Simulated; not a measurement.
# H4PtNa2NBiCa3, a composed functional: a self-consistent calculation at fixed positions

Program: an electronic-structure code (development build), plane waves with its own PAW datasets. The cell is a stack of two films. It was generated, and needn't be a real material.

## Input

Lengths are in Å, energies in eV and positions fractional. Keys for the starting density, mixing and convergence are left out.

```yaml
crystal:
  lattice:
    - [4.867775, -0.00986, -0.024929]
    - [-0.216176, -4.844921, -0.034684]
    - [-0.044774, 0.064513, 8.889417]
  atoms:
    - { symbol: H, position: [0.60064, 0.800945, 0.091173] }
    - { symbol: H, position: [0.883388, 0.513323, 0.334184] }
    - { symbol: H, position: [0.101244, 0.30515, 0.15209] }
    - { symbol: H, position: [0.314284, 0.091487, 0.331794] }
    - { symbol: Pt, position: [0.103486, 0.31943, 0.336131] }
    - { symbol: Na, position: [0.616758, 0.304771, 0.126802] }
    - { symbol: Na, position: [0.106489, 0.808204, 0.121987] }
    - { symbol: "N", position: [0.632004, 0.640116, 0.59308] }
    - { symbol: Bi, position: [0.150358, 0.138119, 0.85195] }
    - { symbol: Ca, position: [0.141657, 0.638833, 0.58976] }
    - { symbol: Ca, position: [0.633024, 0.632724, 0.853445] }
    - { symbol: Ca, position: [0.642885, 0.128407, 0.594689] }
kpoints:
  mp_grid: { grid: [4, 4, 2], shift: [0.5, 0.5, 0.5] }
magnetization:
  spin_polarized: false
scf:
  occupations: { method: gaussian, width: 0.0475 }
  lower_state_search: "off"
hamiltonian:
  pseudopotentials: { kind: paw }
  xc: { exchange: rpbe, correlation: pbe }
basis:
  ecutwfc: 420
```

## Result

- Free energy: -33843.1342 eV per cell, -2820.2612 eV per atom (its zero depends on the PAW datasets)
- Energy extrapolated to zero smearing: -33843.1342 eV per cell
- Valence electrons: 90
- k-points at the start of the run: 16
- Spin: not polarised

Electrons near each atom are the smooth valence density's integral over a sphere (radii in Å: H 0.66, Pt 1.40, Na 1.40, N 1.02, Bi 1.40, Ca 1.40). The spheres may overlap, only waves up to 11 Å⁻¹ are summed, and the values aren't ionic charges.

| Atom | Electrons |
|---|---|
| H 1 | 0.64 |
| H 2 | 0.86 |
| H 3 | 0.68 |
| H 4 | 0.79 |
| Pt 5 | 17.53 |
| Na 6 | 8.29 |
| Na 7 | 8.32 |
| N 8 | 4.70 |
| Bi 9 | 13.00 |
| Ca 10 | 8.60 |
| Ca 11 | 8.57 |
| Ca 12 | 8.53 |

Long-wave Fourier components of the smooth valence density, as its integral over the cell times exp(-iG·r), in electrons:

| h k l | d, Å | Re | Im |
|---|---|---|---|
| 0 0 1 | 8.888 | -1.80 | 1.49 |
| 1 0 0 | 4.863 | 10.8 | -8.92 |
| 0 1 0 | 4.845 | -6.44 | -12.9 |
| 0 0 2 | 4.444 | -5.01 | -2.61 |
| 1 0 -1 | 4.286 | 3.84 | 10.6 |
| 0 1 -1 | 4.280 | 17.9 | -3.44 |
| 1 0 1 | 4.247 | -8.84 | -10.4 |
| 0 1 1 | 4.228 | -4.12 | 7.83 |
| 1 -1 0 | 3.508 | 4.86 | -0.78 |
| 1 1 0 | 3.361 | -2.40 | -7.03 |
| 0 1 -2 | 3.299 | -13.6 | 9.70 |
| 1 0 -2 | 3.298 | -18.1 | -6.58 |
| 1 -1 1 | 3.266 | 12.3 | -5.92 |
| 1 0 2 | 3.263 | 6.13 | 16.9 |

This state isn't known to be the ground state.
